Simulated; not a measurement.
# Cl2O5Sr3Co2, r2SCAN: a self-consistent calculation at fixed positions

Program: an electronic-structure code (development build), plane waves with its own PAW datasets. The cell matches entry 4002301 of the Crystallography Open Database, at 0.994 times its volume per atom.

## Input

Lengths are in Å, energies in eV and positions fractional. Keys for the starting density, mixing and convergence are left out.

```yaml
crystal:
  lattice:
    - [-1.95291355, 1.95291355, 11.97922018]
    - [1.95291355, -1.95291355, 11.97922018]
    - [1.95291355, 1.95291355, -11.97922018]
  atoms:
    - { symbol: Cl, position: [0.29469, 0.29469, 0.0] }
    - { symbol: Cl, position: [0.70531, 0.70531, 0.0] }
    - { symbol: O, position: [0.5, 0.5, 0.0] }
    - { symbol: Sr, position: [0.0, 0.0, 0.0] }
    - { symbol: Sr, position: [0.15723, 0.15723, 0.0] }
    - { symbol: Sr, position: [0.84277, 0.84277, 0.0] }
    - { symbol: Co, position: [0.4219, 0.4219, 0.0] }
    - { symbol: Co, position: [0.5781, 0.5781, 0.0] }
    - { symbol: O, position: [0.0899, 0.5899, 0.5] }
    - { symbol: O, position: [0.5899, 0.0899, 0.5] }
    - { symbol: O, position: [0.9101, 0.4101, 0.5] }
    - { symbol: O, position: [0.4101, 0.9101, 0.5] }
kpoints:
  mp_grid: { grid: [5, 5, 6], shift: [0.0, 0.0, 0.0] }
magnetization:
  spin_polarized: false
scf:
  occupations: { method: fermi_dirac }
  lower_state_search: "off"
hamiltonian:
  pseudopotentials: { kind: paw }
  xc: r2scan
basis:
  ecutwfc: 500
```

## Result

- Free energy: -25951.4965 eV per cell, -2162.6247 eV per atom (its zero depends on the PAW datasets)
- Energy extrapolated to zero smearing: -25951.3882 eV per cell
- Valence electrons: 108
- k-points at the start of the run: 48
- Spin: not polarised

Electrons near each atom are the smooth valence density's integral over a sphere (radii in Å: Cl 1.28, O 0.95, Sr 1.40, Co 1.39). The spheres may overlap, only waves up to 11 Å⁻¹ are summed, and the values aren't ionic charges.

| Atom | Electrons |
|---|---|
| Cl 1 | 6.28 |
| Cl 2 | 6.28 |
| O 3 | 5.70 |
| Sr 4 | 7.97 |
| Sr 5 | 8.09 |
| Sr 6 | 8.09 |
| Co 7 | 17.16 |
| Co 8 | 17.16 |
| O 9 | 5.68 |
| O 10 | 5.68 |
| O 11 | 5.68 |
| O 12 | 5.68 |

Long-wave Fourier components of the smooth valence density, as its integral over the cell times exp(-iG·r), in electrons:

| h k l | d, Å | Re | Im |
|---|---|---|---|
| 1 1 -1 | 11.979 | 25.1 | 0.00 |
| 2 2 -2 | 5.990 | -18.5 | 0.00 |
| 3 3 -3 | 3.993 | -23.7 | 0.00 |
| 0 1 0 | 3.855 | -19.4 | 0.00 |
| 0 1 -1 | 3.855 | -19.4 | 0.00 |
| 1 0 0 | 3.855 | -19.4 | 0.00 |
| 1 0 -1 | 3.855 | -19.4 | 0.00 |
| 2 1 -2 | 3.509 | -6.55 | 0.00 |
| 1 2 -2 | 3.509 | -6.55 | 0.00 |
| 1 2 -1 | 3.509 | -6.55 | 0.00 |
| 2 1 -1 | 3.509 | -6.55 | 0.00 |
| 2 3 -2 | 3.027 | 14.3 | 0.00 |
| 3 2 -3 | 3.027 | 14.3 | 0.00 |
| 3 2 -2 | 3.027 | 14.3 | 0.00 |

This state isn't known to be the ground state.
